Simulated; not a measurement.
# PdHgBr6Cs2, r2SCAN: a self-consistent calculation at fixed positions

Program: an electronic-structure code (development build), plane waves with its own PAW datasets. The cell is a known structure type with other elements put in, at an estimated volume. It was generated, and needn't be a real material.

## Input

Lengths are in Å, energies in eV and positions fractional. Keys for the starting density, mixing and convergence are left out.

```yaml
crystal:
  lattice:
    - [0.0, 7.729092, 0.0]
    - [7.729092, 0.0, 0.0]
    - [3.864546, 3.864546, -5.654342]
  atoms:
    - { symbol: Pd, position: [0.0, 0.0, 0.0] }
    - { symbol: Hg, position: [0.5, 0.5, 0.0] }
    - { symbol: Br, position: [0.288, 0.288, 0.424] }
    - { symbol: Br, position: [0.712, 0.712, 0.576] }
    - { symbol: Cs, position: [0.75, 0.25, 0.5] }
    - { symbol: Cs, position: [0.25, 0.75, 0.5] }
    - { symbol: Br, position: [0.218, 0.218, 0.0] }
    - { symbol: Br, position: [0.218, 0.782, 0.0] }
    - { symbol: Br, position: [0.782, 0.782, 0.0] }
    - { symbol: Br, position: [0.782, 0.218, 0.0] }
kpoints:
  mp_grid: { grid: [3, 3, 3], shift: [0.0, 0.0, 0.0] }
magnetization:
  spin_polarized: false
scf:
  occupations: { method: fermi_dirac, width: 0.0138 }
  lower_state_search: "off"
hamiltonian:
  pseudopotentials: { kind: paw }
  xc: r2scan
basis:
  ecutwfc: 500
```

## Result

- Free energy: -48954.0151 eV per cell, -4895.4015 eV per atom (its zero depends on the PAW datasets)
- Energy extrapolated to zero smearing: -48954.0151 eV per cell
- Valence electrons: 98
- k-points at the start of the run: 6
- Spin: not polarised

Electrons near each atom are the smooth valence density's integral over a sphere (radii in Å: Pd 1.40, Hg 1.40, Br 1.40, Cs 1.40). The spheres may overlap, only waves up to 11 Å⁻¹ are summed, and the values aren't ionic charges.

| Atom | Electrons |
|---|---|
| Pd 1 | 17.48 |
| Hg 2 | 18.64 |
| Br 3 | 6.15 |
| Br 4 | 6.15 |
| Cs 5 | 6.67 |
| Cs 6 | 6.67 |
| Br 7 | 6.18 |
| Br 8 | 6.18 |
| Br 9 | 6.18 |
| Br 10 | 6.18 |

Long-wave Fourier components of the smooth valence density, as its integral over the cell times exp(-iG·r), in electrons:

| h k l | d, Å | Re | Im |
|---|---|---|---|
| 0 1 0 | 6.381 | 0.37 | 0.00 |
| 1 0 0 | 6.381 | 0.37 | 0.00 |
| 0 1 1 | 6.381 | 0.37 | 0.00 |
| 1 0 1 | 6.381 | 0.37 | 0.00 |
| 0 0 1 | 5.654 | 32.6 | 0.00 |
| 1 1 1 | 5.465 | 31.8 | 0.00 |
| 1 -1 0 | 5.465 | 31.8 | 0.00 |
| 1 1 0 | 3.930 | 30.8 | 0.00 |
| 1 -1 1 | 3.930 | 30.8 | 0.00 |
| 1 -1 -1 | 3.930 | 30.8 | 0.00 |
| 1 1 2 | 3.930 | 30.8 | 0.00 |
| 0 2 1 | 3.865 | 30.1 | 0.00 |
| 2 0 1 | 3.865 | 30.1 | 0.00 |
| 0 1 -1 | 3.388 | 6.44 | 0.00 |

This state isn't known to be the ground state.
